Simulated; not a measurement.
# SiOH2, r2SCAN: a self-consistent calculation at fixed positions

Program: an electronic-structure code (development build), plane waves with its own PAW datasets. The system is an isolated atom, molecule or cluster in a periodic box.

## Input

Lengths are in Å, energies in eV and positions fractional. Keys for the starting density, mixing and convergence are left out.

```yaml
crystal:
  lattice:
    - [12.503202, 0.0, 0.0]
    - [0.0, 14.144813, 0.0]
    - [0.0, 0.0, 14.282935]
  atoms:
    - { symbol: Si, position: [0.495848913, 0.514160381, 0.484092091] }
    - { symbol: O, position: [0.483301776, 0.556587512, 0.585064308] }
    - { symbol: H, position: [0.473998513, 0.418987469, 0.464986273] }
    - { symbol: H, position: [0.526001487, 0.581012531, 0.414935692] }
kpoints:
  mp_grid: { grid: [1, 1, 1], shift: [0.0, 0.0, 0.0] }
magnetization:
  spin_polarized: true
scf:
  occupations: { method: fermi_dirac }
hamiltonian:
  pseudopotentials: { kind: paw }
  xc: r2scan
total_charge: 1
basis:
  ecutwfc: 500
```

## Result

- Free energy: -1228.9144 eV per cell, -307.2286 eV per atom (its zero depends on the PAW datasets)
- Energy extrapolated to zero smearing: -1228.9144 eV per cell
- Valence electrons: 11
- k-points at the start of the run: 1
- Spin: collinear
- Total spin moment of the cell: about 1.0 μB

Electrons near each atom are the smooth valence density's integral over a sphere (radii in Å: Si 1.40, O 0.95, H 0.66). The spheres may overlap, only waves up to 11 Å⁻¹ are summed, and the values aren't ionic charges. The spin moments are the program's own, from other spheres that don't overlap.

| Atom | Electrons | Spin moment, μB |
|---|---|---|
| Si 1 | 4.61 | -0.01 |
| O 2 | 5.49 | 0.65 |
| H 3 | 0.73 | 0.04 |
| H 4 | 0.72 | 0.05 |

Long-wave Fourier components of the smooth valence density, as its integral over the cell times exp(-iG·r), in electrons:

| h k l | d, Å | Re | Im |
|---|---|---|---|
| 0 0 1 | 14.283 | -9.73 | 2.10 |
| 0 1 0 | 14.145 | -10.1 | 2.35 |
| 1 0 0 | 12.503 | -10.6 | -0.70 |
| 0 1 1 | 10.050 | 8.05 | -3.93 |
| 0 1 -1 | 10.050 | 9.85 | 0.00 |
| 1 0 1 | 9.408 | 9.74 | -1.43 |
| 1 0 -1 | 9.408 | 9.03 | 2.67 |
| 1 1 0 | 9.368 | 9.83 | -1.64 |
| 1 -1 0 | 9.368 | 9.69 | 2.93 |
| 1 1 1 | 7.833 | -8.13 | 3.42 |
| 1 1 -1 | 7.833 | -9.24 | -0.75 |
| 1 -1 1 | 7.833 | -9.78 | -0.72 |
| 1 -1 -1 | 7.833 | -7.38 | -4.24 |
| 0 0 2 | 7.141 | 6.43 | -3.37 |

This state isn't known to be the ground state.
